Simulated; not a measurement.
# Nd2Ru4Si2O2, a composed functional: a self-consistent calculation at fixed positions

Program: an electronic-structure code (development build), plane waves with its own PAW datasets. The cell is a known structure type with other elements put in, then strained and with its atoms displaced. It was generated, and needn't be a real material.

## Input

Lengths are in Å, energies in eV and positions fractional. Keys for the starting density, mixing and convergence are left out.

```yaml
crystal:
  lattice:
    - [3.883069, 0.005928, 0.029153]
    - [1.932968, -5.621208, -0.044787]
    - [-0.054478, -0.076767, -7.185677]
  atoms:
    - { symbol: Nd, position: [0.020298, 0.89042, 0.749742] }
    - { symbol: Nd, position: [0.940497, 0.093009, 0.247958] }
    - { symbol: Ru, position: [0.667272, 0.687754, 0.429845] }
    - { symbol: Ru, position: [0.361554, 0.305813, 0.942761] }
    - { symbol: Ru, position: [0.293982, 0.324082, 0.568909] }
    - { symbol: Ru, position: [0.677497, 0.670558, 0.053948] }
    - { symbol: Si, position: [0.776268, 0.45336, 0.733417] }
    - { symbol: Si, position: [0.253428, 0.537134, 0.238657] }
    - { symbol: O, position: [0.488902, 0.004765, 0.989672] }
    - { symbol: O, position: [0.513592, 0.976356, 0.477383] }
kpoints:
  mp_grid: { grid: [5, 3, 3], shift: [0.5, 0.5, 0.5] }
magnetization:
  spin_polarized: false
scf:
  occupations: { method: fermi_dirac }
  lower_state_search: "off"
hamiltonian:
  pseudopotentials: { kind: paw }
  xc: { exchange: { rpw86: 0.18, b88: 0.82 }, correlation: pbe }
total_charge: -2
basis:
  ecutwfc: 420
```

## Result

- Free energy: -40713.0854 eV per cell, -4071.3085 eV per atom (its zero depends on the PAW datasets)
- Energy extrapolated to zero smearing: -40712.5148 eV per cell
- Valence electrons: 114
- k-points at the start of the run: 23
- Spin: not polarised

Electrons near each atom are the smooth valence density's integral over a sphere (radii in Å: Nd 1.40, Ru 1.40, Si 1.40, O 0.95). The spheres may overlap, only waves up to 11 Å⁻¹ are summed, and the values aren't ionic charges.

| Atom | Electrons |
|---|---|
| Nd 1 | 11.76 |
| Nd 2 | 11.76 |
| Ru 3 | 16.22 |
| Ru 4 | 16.01 |
| Ru 5 | 15.51 |
| Ru 6 | 15.61 |
| Si 7 | 3.99 |
| Si 8 | 3.90 |
| O 9 | 5.93 |
| O 10 | 5.95 |

Long-wave Fourier components of the smooth valence density, as its integral over the cell times exp(-iG·r), in electrons:

| h k l | d, Å | Re | Im |
|---|---|---|---|
| 0 0 1 | 7.184 | 1.04 | -0.25 |
| 0 1 0 | 5.623 | 0.02 | 0.96 |
| 0 1 1 | 4.474 | 7.50 | -2.60 |
| 0 1 -1 | 4.383 | -7.48 | -0.99 |
| 1 0 0 | 3.673 | -14.5 | 2.47 |
| 1 1 0 | 3.667 | -21.4 | 1.45 |
| 0 0 2 | 3.592 | 21.3 | 1.51 |
| 1 0 -1 | 3.299 | -18.4 | 0.21 |
| 1 1 -1 | 3.276 | 17.6 | 2.95 |
| 1 1 1 | 3.256 | -12.9 | 0.67 |
| 1 0 1 | 3.243 | 11.5 | 2.68 |
| 0 1 2 | 3.057 | -14.2 | 3.14 |
| 0 1 -2 | 2.998 | -8.94 | -3.40 |
| 0 2 0 | 2.812 | -10.9 | 0.50 |

This state isn't known to be the ground state.
